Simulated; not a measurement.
# Al4Cu2Mg2, PBE: a self-consistent calculation at fixed positions

Program: an electronic-structure code (development build), plane waves with its own PAW datasets. The cell is strained, with displaced atoms. It was generated, and needn't be a real material.

## Input

Lengths are in Å, energies in eV and positions fractional. Keys for the starting density, mixing and convergence are left out.

```yaml
crystal:
  lattice:
    - [3.918606, -0.019785, 0.083646]
    - [1.982149, -4.500851, 0.066019]
    - [-0.148532, 0.03721, -6.823486]
  atoms:
    - { symbol: Al, position: [0.370926, 0.346712, 0.924528] }
    - { symbol: Al, position: [0.575001, 0.747004, 0.439537] }
    - { symbol: Al, position: [0.58678, 0.698693, 0.00943] }
    - { symbol: Al, position: [0.326495, 0.290865, 0.556074] }
    - { symbol: Cu, position: [0.884994, 0.393785, 0.768266] }
    - { symbol: Cu, position: [0.183292, 0.582484, 0.186639] }
    - { symbol: Mg, position: [0.0624, 0.771918, 0.72972] }
    - { symbol: Mg, position: [0.932679, 0.127234, 0.265758] }
kpoints:
  mp_grid: { grid: [5, 4, 3], shift: [0.0, 0.0, 0.5] }
magnetization:
  spin_polarized: false
scf:
  occupations: { method: fermi_dirac }
  lower_state_search: "off"
hamiltonian:
  pseudopotentials: { kind: paw }
  xc: pbe
basis:
  ecutwfc: 420
```

## Result

- Free energy: -19244.7470 eV per cell, -2405.5934 eV per atom (its zero depends on the PAW datasets)
- Energy extrapolated to zero smearing: -19244.7153 eV per cell
- Valence electrons: 70
- k-points at the start of the run: 31
- Spin: not polarised

Electrons near each atom are the smooth valence density's integral over a sphere (radii in Å: Al 1.40, Cu 1.40, Mg 1.40). The spheres may overlap, only waves up to 11 Å⁻¹ are summed, and the values aren't ionic charges.

| Atom | Electrons |
|---|---|
| Al 1 | 3.15 |
| Al 2 | 2.18 |
| Al 3 | 2.62 |
| Al 4 | 2.44 |
| Cu 5 | 19.32 |
| Cu 6 | 19.02 |
| Mg 7 | 9.44 |
| Mg 8 | 9.05 |

Long-wave Fourier components of the smooth valence density, as the integral over the cell of the density times exp(-iG·r), in electrons:

| h k l | d, Å | Re | Im |
|---|---|---|---|
| 0 0 1 | 6.819 | 7.02 | 2.11 |
| 0 1 0 | 4.491 | -22.5 | 0.44 |
| 0 1 -1 | 3.769 | -13.2 | 6.17 |
| 0 1 1 | 3.732 | -3.13 | -2.72 |
| 1 1 0 | 3.602 | 8.15 | 3.82 |
| 1 0 0 | 3.577 | 29.4 | -4.45 |
| 0 0 2 | 3.409 | -37.8 | -7.27 |
| 1 1 -1 | 3.244 | -19.1 | 11.1 |
| 1 0 -1 | 3.214 | 18.1 | -9.54 |
| 1 1 1 | 3.129 | 18.2 | -3.65 |
| 1 0 1 | 3.123 | -14.0 | 1.62 |
| 0 1 -2 | 2.729 | 3.87 | -4.77 |
| 0 1 2 | 2.702 | 22.5 | 8.66 |
| 1 1 -2 | 2.532 | -22.2 | 1.39 |

This state isn't known to be the ground state.
